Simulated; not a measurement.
# Au2Se8Cu, PBE: a self-consistent calculation at fixed positions

Program: an electronic-structure code (development build), plane waves with its own PAW datasets. The cell is a crystal's, with a point defect. It was generated, and needn't be a real material.

## Input

Lengths are in Å, energies in eV and positions fractional. Keys for the starting density, mixing and convergence are left out.

```yaml
crystal:
  lattice:
    - [4.318378, 0.000331, 0.000732]
    - [0.000571, 7.448862, -0.009705]
    - [-0.469111, -0.010573, 8.095323]
  atoms:
    - { symbol: Au, position: [0.476994, 0.995146, 0.013102] }
    - { symbol: Au, position: [0.502658, 0.498214, 0.996957] }
    - { symbol: Se, position: [0.044397, 0.240699, 0.609294] }
    - { symbol: Se, position: [0.912533, 0.760547, 0.392562] }
    - { symbol: Se, position: [0.461025, 0.996529, 0.695186] }
    - { symbol: Se, position: [0.61743, 0.489357, 0.321798] }
    - { symbol: Se, position: [0.632713, 0.020369, 0.285899] }
    - { symbol: Se, position: [0.357019, 0.484187, 0.698981] }
    - { symbol: Cu, position: [0.995138, 0.741744, 0.643871] }
    - { symbol: Se, position: [0.117462, 0.264404, 0.079683] }
    - { symbol: Se, position: [0.841288, 0.766977, 0.958762] }
kpoints:
  mp_grid: { grid: [4, 3, 3], shift: [0.5, 0.5, 0.5] }
magnetization:
  spin_polarized: false
scf:
  occupations: { method: fermi_dirac }
  lower_state_search: "off"
hamiltonian:
  pseudopotentials: { kind: paw }
  xc: pbe
basis:
  ecutwfc: 420
```

## Result

- Free energy: -76675.0127 eV per cell, -6970.4557 eV per atom (its zero depends on the PAW datasets)
- Energy extrapolated to zero smearing: -76674.9379 eV per cell
- Valence electrons: 185
- k-points at the start of the run: 18
- Spin: not polarised

Electrons near each atom are the smooth valence density's integral over a sphere (radii in Å: Au 1.40, Se 1.40, Cu 1.40). The spheres may overlap, only waves up to 11 Å⁻¹ are summed, and the values aren't ionic charges.

| Atom | Electrons |
|---|---|
| Au 1 | 18.07 |
| Au 2 | 17.89 |
| Se 3 | 14.83 |
| Se 4 | 15.27 |
| Se 5 | 14.84 |
| Se 6 | 14.81 |
| Se 7 | 15.08 |
| Se 8 | 15.03 |
| Cu 9 | 18.74 |
| Se 10 | 14.86 |
| Se 11 | 15.08 |

Long-wave Fourier components of the smooth valence density, as its integral over the cell times exp(-iG·r), in electrons:

| h k l | d, Å | Re | Im |
|---|---|---|---|
| 0 0 1 | 8.095 | 8.64 | 10.1 |
| 0 1 0 | 7.449 | 1.11 | 14.2 |
| 0 1 -1 | 5.489 | 9.93 | -5.75 |
| 0 1 1 | 5.474 | -5.70 | -10.5 |
| 1 0 0 | 4.311 | -11.6 | 8.91 |
| 0 0 2 | 4.048 | 8.50 | -22.0 |
| 1 0 -1 | 3.900 | -55.5 | -12.7 |
| 1 1 0 | 3.731 | -30.4 | 21.0 |
| 1 -1 0 | 3.731 | 24.8 | -6.69 |
| 0 2 0 | 3.724 | 11.3 | 5.94 |
| 1 0 1 | 3.717 | -0.63 | 6.04 |
| 0 1 -2 | 3.560 | 20.9 | 8.39 |
| 0 1 2 | 3.553 | -25.2 | -1.50 |
| 1 1 -1 | 3.457 | -1.93 | -9.49 |

This state isn't known to be the ground state.
